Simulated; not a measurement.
# Bi, a composed functional: a self-consistent calculation at fixed positions

Program: an electronic-structure code (development build), plane waves with its own PAW datasets. The system is an isolated atom, molecule or cluster in a periodic box.

## Input

Lengths are in Å, energies in eV and positions fractional. Keys for the starting density, mixing and convergence are left out.

```yaml
crystal:
  lattice:
    - [11.077393, 0.0, 0.0]
    - [0.0, 10.77087, 0.0]
    - [0.0, 0.0, 10.813767]
  atoms:
    - { symbol: Bi, position: [0.5, 0.5, 0.5], spin: 3.0 }
kpoints:
  mp_grid: { grid: [1, 1, 1], shift: [0.0, 0.0, 0.0] }
magnetization:
  spin_polarized: true
scf:
  occupations: { method: fermi_dirac }
hamiltonian:
  pseudopotentials: { kind: paw }
  xc: { exchange: b88, correlation: pbe }
basis:
  ecutwfc: 420
```

## Result

- Free energy: -12438.7673 eV per cell, -12438.7673 eV per atom (its zero depends on the PAW datasets)
- Energy extrapolated to zero smearing: -12438.7671 eV per cell
- Valence electrons: 15
- k-points at the start of the run: 1
- Spin: collinear
- Total spin moment of the cell: about 3.0 μB

Electrons near each atom are the smooth valence density's integral over a sphere (radii in Å: Bi 1.40). The spheres may overlap, only waves up to 11 Å⁻¹ are summed, and the values aren't ionic charges. The spin moments are the program's own, from other spheres that don't overlap.

| Atom | Electrons | Spin moment, μB |
|---|---|---|
| Bi 1 | 12.68 | 3.00 |

Long-wave Fourier components of the smooth valence density, as its integral over the cell times exp(-iG·r), in electrons:

| h k l | d, Å | Re | Im |
|---|---|---|---|
| 1 0 0 | 11.077 | -14.2 | 0.00 |
| 0 0 1 | 10.814 | -14.1 | 0.00 |
| 0 1 0 | 10.771 | -14.1 | 0.00 |
| 1 0 1 | 7.738 | 13.4 | 0.00 |
| 1 0 -1 | 7.738 | 13.4 | 0.00 |
| 1 1 0 | 7.722 | 13.3 | 0.00 |
| 1 -1 0 | 7.722 | 13.3 | 0.00 |
| 0 1 1 | 7.631 | 13.3 | 0.00 |
| 0 1 -1 | 7.631 | 13.3 | 0.00 |
| 1 1 1 | 6.284 | -12.6 | 0.00 |
| 1 1 -1 | 6.284 | -12.6 | 0.00 |
| 1 -1 1 | 6.284 | -12.6 | 0.00 |
| 1 -1 -1 | 6.284 | -12.6 | 0.00 |
| 2 0 0 | 5.539 | 12.1 | 0.00 |

This state isn't known to be the ground state.
